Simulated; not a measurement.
# Pd2Li4Sb2, a composed functional: a self-consistent calculation at fixed positions

Program: an electronic-structure code (development build), plane waves with its own PAW datasets. The cell is a slab in vacuum. It was generated, and needn't be a real material.

## Input

Lengths are in Å, energies in eV and positions fractional. Keys for the starting density, mixing and convergence are left out.

```yaml
crystal:
  lattice:
    - [4.569533, 0.0, 0.0]
    - [2.30021, 4.021604, 0.0]
    - [0.0, 0.0, 23.72439687]
  atoms:
    - { symbol: Pd, position: [0.883948, 0.883668, 0.4063041] }
    - { symbol: Pd, position: [0.229016, 0.220628, 0.56283722] }
    - { symbol: Li, position: [0.543644, 0.531681, 0.35828097] }
    - { symbol: Li, position: [0.884904, 0.90075, 0.52449338] }
    - { symbol: Sb, position: [0.205189, 0.208729, 0.44439965] }
    - { symbol: Sb, position: [0.573517, 0.539663, 0.60165232] }
    - { symbol: Li, position: [0.54708, 0.573601, 0.48406774] }
    - { symbol: Li, position: [0.910381, 0.886104, 0.64171903] }
kpoints:
  mp_grid: { grid: [5, 5, 1], shift: [0.5, 0.5, 0.0] }
magnetization:
  spin_polarized: false
scf:
  occupations: { method: fermi_dirac }
  lower_state_search: "off"
hamiltonian:
  pseudopotentials: { kind: paw }
  xc: { exchange: r2scan, correlation: pbe }
efield:
  axis: 3
  dipole_correction: true
  amplitude: -0.087
basis:
  ecutwfc: 500
```

## Result

- Free energy: -27791.9467 eV per cell, -3473.9933 eV per atom (its zero depends on the PAW datasets)
- Energy extrapolated to zero smearing: -27791.8820 eV per cell
- Valence electrons: 78
- k-points at the start of the run: 13
- Spin: not polarised

Electrons near each atom are the smooth valence density's integral over a sphere (radii in Å: Pd 1.40, Li 1.40, Sb 1.40). The spheres may overlap, only waves up to 11 Å⁻¹ are summed, and the values aren't ionic charges.

| Atom | Electrons |
|---|---|
| Pd 1 | 17.22 |
| Pd 2 | 17.24 |
| Li 3 | 2.37 |
| Li 4 | 2.65 |
| Sb 5 | 13.10 |
| Sb 6 | 13.13 |
| Li 7 | 2.72 |
| Li 8 | 2.50 |

Long-wave Fourier components of the smooth valence density, as its integral over the cell times exp(-iG·r), in electrons:

| h k l | d, Å | Re | Im |
|---|---|---|---|
| 0 0 1 | 23.724 | -66.9 | 0.91 |
| 0 0 2 | 11.862 | 38.6 | -1.12 |
| 0 0 3 | 7.908 | -5.49 | 0.50 |
| 0 0 4 | 5.931 | -20.3 | 0.43 |
| 0 0 5 | 4.745 | 32.3 | -0.93 |
| 0 1 0 | 4.022 | 4.60 | -8.34 |
| 1 1 0 | 3.980 | -8.37 | -1.53 |
| 1 0 0 | 3.967 | 4.85 | -6.45 |
| 0 1 1 | 3.965 | -0.25 | 0.41 |
| 0 1 -1 | 3.965 | -9.15 | 18.2 |
| 0 0 6 | 3.954 | -31.1 | 0.64 |
| 1 1 1 | 3.925 | 18.5 | 3.26 |
| 1 1 -1 | 3.925 | 0.46 | 1.01 |
| 1 0 1 | 3.912 | -1.30 | -0.80 |

This state isn't known to be the ground state.
